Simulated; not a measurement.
# Pr4Ge6Li4, PBE: a self-consistent calculation at fixed positions

Program: an electronic-structure code (development build), plane waves with its own PAW datasets. The cell matches entry 4328552 of the Crystallography Open Database, at 0.993 times its volume per atom.

## Input

Lengths are in Å, energies in eV and positions fractional. Keys for the starting density, mixing and convergence are left out.

```yaml
crystal:
  lattice:
    - [4.432754, 0.0, 0.0]
    - [2.216377, -9.339491, 0.0]
    - [0.0, 0.0, -6.895052]
  atoms:
    - { symbol: Pr, position: [0.44822, 0.10356, 0.75] }
    - { symbol: Pr, position: [0.55178, 0.89644, 0.25] }
    - { symbol: Pr, position: [0.65869, 0.68262, 0.75] }
    - { symbol: Pr, position: [0.34131, 0.31738, 0.25] }
    - { symbol: Ge, position: [0.06135, 0.8773, 0.93162] }
    - { symbol: Ge, position: [0.93865, 0.1227, 0.43162] }
    - { symbol: Ge, position: [0.93865, 0.1227, 0.06838] }
    - { symbol: Ge, position: [0.06135, 0.8773, 0.56838] }
    - { symbol: Ge, position: [0.28014, 0.43972, 0.75] }
    - { symbol: Ge, position: [0.71986, 0.56028, 0.25] }
    - { symbol: Li, position: [0.1904, 0.6192, 0.438] }
    - { symbol: Li, position: [0.8096, 0.3808, 0.938] }
    - { symbol: Li, position: [0.8096, 0.3808, 0.562] }
    - { symbol: Li, position: [0.1904, 0.6192, 0.062] }
kpoints:
  mp_grid: { grid: [4, 2, 3], shift: [0.5, 0.0, 0.0] }
magnetization:
  spin_polarized: false
scf:
  occupations: { method: fermi_dirac }
  lower_state_search: "off"
hamiltonian:
  pseudopotentials: { kind: paw }
  xc: pbe
basis:
  ecutwfc: 420
```

## Result

- Free energy: -54334.2001 eV per cell, -3881.0143 eV per atom (its zero depends on the PAW datasets)
- Energy extrapolated to zero smearing: -54333.2927 eV per cell
- Valence electrons: 148
- k-points at the start of the run: 8
- Spin: not polarised

Electrons near each atom are the smooth valence density's integral over a sphere (radii in Å: Pr 1.40, Ge 1.40, Li 1.40). The spheres may overlap, only waves up to 11 Å⁻¹ are summed, and the values aren't ionic charges.

| Atom | Electrons |
|---|---|
| Pr 1 | 10.41 |
| Pr 2 | 10.41 |
| Pr 3 | 10.43 |
| Pr 4 | 10.43 |
| Ge 5 | 13.11 |
| Ge 6 | 13.11 |
| Ge 7 | 13.11 |
| Ge 8 | 13.11 |
| Ge 9 | 12.98 |
| Ge 10 | 12.98 |
| Li 11 | 2.96 |
| Li 12 | 2.96 |
| Li 13 | 2.96 |
| Li 14 | 2.96 |

Long-wave Fourier components of the smooth valence density, as its integral over the cell times exp(-iG·r), in electrons:

| h k l | d, Å | Re | Im |
|---|---|---|---|
| 0 1 0 | 9.339 | 14.3 | 0.00 |
| 0 1 1 | 5.547 | -8.57 | 0.00 |
| 0 1 -1 | 5.547 | 8.57 | 0.00 |
| 0 2 0 | 4.670 | 12.2 | 0.00 |
| 1 0 0 | 4.313 | 16.7 | 0.00 |
| 1 1 0 | 4.313 | 16.7 | 0.00 |
| 0 2 1 | 3.866 | -11.1 | 0.00 |
| 0 2 -1 | 3.866 | 11.1 | 0.00 |
| 1 0 1 | 3.656 | 17.6 | 0.00 |
| 1 0 -1 | 3.656 | -17.6 | 0.00 |
| 1 1 1 | 3.656 | -17.6 | 0.00 |
| 1 1 -1 | 3.656 | 17.6 | 0.00 |
| 1 2 0 | 3.611 | 27.0 | 0.00 |
| 1 -1 0 | 3.611 | 27.0 | 0.00 |

This state isn't known to be the ground state.
